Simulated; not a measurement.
# Ge4Mn4Dy4, r2SCAN: a self-consistent calculation at fixed positions

Program: an electronic-structure code (development build), plane waves with its own PAW datasets. The cell is a slab in vacuum. It was generated, and needn't be a real material.

## Input

Lengths are in Å, energies in eV and positions fractional. Keys for the starting density, mixing and convergence are left out.

```yaml
crystal:
  lattice:
    - [6.948425, 0.0, 0.0]
    - [-0.192022, -9.11144, 0.0]
    - [0.0, 0.0, 19.87451121]
  atoms:
    - { symbol: Ge, position: [0.293924, 0.562801, 0.57231653] }
    - { symbol: Ge, position: [0.215812, 0.077637, 0.56356926] }
    - { symbol: Ge, position: [0.784217, 0.163424, 0.4296527] }
    - { symbol: Ge, position: [0.733733, 0.663959, 0.44251084] }
    - { symbol: Mn, position: [0.121568, 0.1139, 0.42768347] }
    - { symbol: Mn, position: [0.39473, 0.618824, 0.44277319] }
    - { symbol: Mn, position: [0.621431, 0.627673, 0.55726889] }
    - { symbol: Mn, position: [0.899826, 0.088992, 0.55573607] }
    - { symbol: Dy, position: [0.022743, 0.807855, 0.51534257] }
    - { symbol: Dy, position: [0.459212, 0.31076, 0.51014024] }
    - { symbol: Dy, position: [0.500081, 0.87201, 0.48164295] }
    - { symbol: Dy, position: [0.98585, 0.428723, 0.48413769] }
kpoints:
  mp_grid: { grid: [3, 2, 1], shift: [0.0, 0.0, 0.0] }
magnetization:
  spin_polarized: false
scf:
  occupations: { method: fermi_dirac }
hamiltonian:
  pseudopotentials: { kind: paw }
  xc: r2scan
efield:
  axis: 3
  dipole_correction: true
basis:
  ecutwfc: 500
```

## Result

- Free energy: -75266.3129 eV per cell, -6272.1927 eV per atom (its zero depends on the PAW datasets)
- Energy extrapolated to zero smearing: -75265.4689 eV per cell
- Valence electrons: 196
- k-points at the start of the run: 4
- Spin: not polarised

Electrons near each atom are the smooth valence density's integral over a sphere (radii in Å: Ge 1.40, Mn 1.40, Dy 1.40). The spheres may overlap, only waves up to 11 Å⁻¹ are summed, and the values aren't ionic charges.

| Atom | Electrons |
|---|---|
| Ge 1 | 12.96 |
| Ge 2 | 13.06 |
| Ge 3 | 12.85 |
| Ge 4 | 13.19 |
| Mn 5 | 14.09 |
| Mn 6 | 14.37 |
| Mn 7 | 14.34 |
| Mn 8 | 14.29 |
| Dy 9 | 17.83 |
| Dy 10 | 17.77 |
| Dy 11 | 17.96 |
| Dy 12 | 17.76 |

Long-wave Fourier components of the smooth valence density, as the integral over the cell of the density times exp(-iG·r), in electrons:

| h k l | d, Å | Re | Im |
|---|---|---|---|
| 0 0 1 | 19.875 | -184 | -1.84 |
| 0 0 2 | 9.937 | 152 | 3.17 |
| 0 1 0 | 9.111 | -2.23 | 7.52 |
| 0 1 1 | 8.283 | 0.42 | -9.12 |
| 0 1 -1 | 8.283 | 4.81 | -6.47 |
| 1 0 0 | 6.947 | 1.28 | -5.44 |
| 0 1 2 | 6.716 | -0.39 | 10.0 |
| 0 1 -2 | 6.716 | -6.91 | 6.85 |
| 0 0 3 | 6.625 | -107 | -3.66 |
| 1 0 1 | 6.558 | 7.04 | 4.21 |
| 1 0 -1 | 6.558 | -8.74 | 5.30 |
| 1 0 2 | 5.694 | -13.9 | -2.57 |
| 1 0 -2 | 5.694 | 13.4 | -3.38 |
| 1 -1 0 | 5.581 | 28.8 | 19.6 |

This state isn't known to be the ground state. Spin polarisation was switched off, and a magnetic state may lie much lower.
